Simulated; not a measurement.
# B6Si, a composed functional: a self-consistent calculation at fixed positions

Program: an electronic-structure code (development build), plane waves with its own PAW datasets. The cell is strained, with displaced atoms. It was generated, and needn't be a real material.

## Input

Lengths are in Å, energies in eV and positions fractional. Keys for the starting density, mixing and convergence are left out.

```yaml
crystal:
  lattice:
    - [4.030954, -0.048779, 0.021641]
    - [-0.048779, 4.220903, -0.101377]
    - [0.021641, -0.101377, 4.086219]
  atoms:
    - { symbol: B, position: [0.261949, 0.496732, 0.490157] }
    - { symbol: B, position: [0.496272, 0.231747, 0.53424] }
    - { symbol: B, position: [0.79258, 0.48628, 0.496337] }
    - { symbol: B, position: [0.495936, 0.798256, 0.503231] }
    - { symbol: B, position: [0.498883, 0.503558, 0.206606] }
    - { symbol: B, position: [0.516504, 0.494733, 0.792241] }
    - { symbol: Si, position: [0.985806, 0.99452, 0.008701] }
kpoints:
  mp_grid: { grid: [3, 3, 3], shift: [0, 0, 0] }
magnetization:
  spin_polarized: false
scf:
  occupations: { method: fermi_dirac }
hamiltonian:
  pseudopotentials: { kind: paw }
  xc: { exchange: pbe, correlation: pbe, exx: { coeff: 0.187 } }
basis:
  ecutwfc: 420
```

## Result

The hybrid ran on the mesh above. Its free energy and density were then corrected to a 5×4×5 mesh, by adding the change that a PBE run showed between the two meshes.

- Free energy: -1566.3668 eV per cell, -223.7667 eV per atom (its zero depends on the PAW datasets)
- Valence electrons: 22
- k-points at the start of the run: 14
- Spin: not polarised

Electrons near each atom are the smooth valence density's integral over a sphere (radii in Å: B 1.15, Si 1.40). The spheres may overlap, only waves up to 11 Å⁻¹ are summed, and the values aren't ionic charges.

| Atom | Electrons |
|---|---|
| B 1 | 4.24 |
| B 2 | 4.02 |
| B 3 | 3.64 |
| B 4 | 3.53 |
| B 5 | 3.83 |
| B 6 | 3.98 |
| Si 7 | 2.40 |

Long-wave Fourier components of the smooth valence density, as its integral over the cell times exp(-iG·r), in electrons:

| h k l | d, Å | Re | Im |
|---|---|---|---|
| 0 1 0 | 4.216 | -5.68 | -0.29 |
| 0 0 1 | 4.082 | -5.26 | 0.22 |
| 1 0 0 | 4.030 | -5.90 | 0.13 |
| 0 1 -1 | 3.007 | 2.11 | 0.13 |
| 1 -1 0 | 2.948 | 2.75 | -0.09 |
| 1 0 1 | 2.882 | 2.27 | -0.12 |
| 1 1 0 | 2.880 | 2.78 | 0.14 |
| 0 1 1 | 2.864 | 2.51 | 0.35 |
| 1 0 -1 | 2.854 | 2.58 | 0.65 |
| 1 -1 1 | 2.438 | 1.97 | -0.09 |
| 1 1 -1 | 2.383 | 1.35 | -0.10 |
| 1 -1 -1 | 2.345 | 0.88 | -0.03 |
| 1 1 1 | 2.325 | 1.01 | -0.16 |
| 0 2 0 | 2.108 | 1.63 | 0.44 |

This state isn't known to be the ground state.
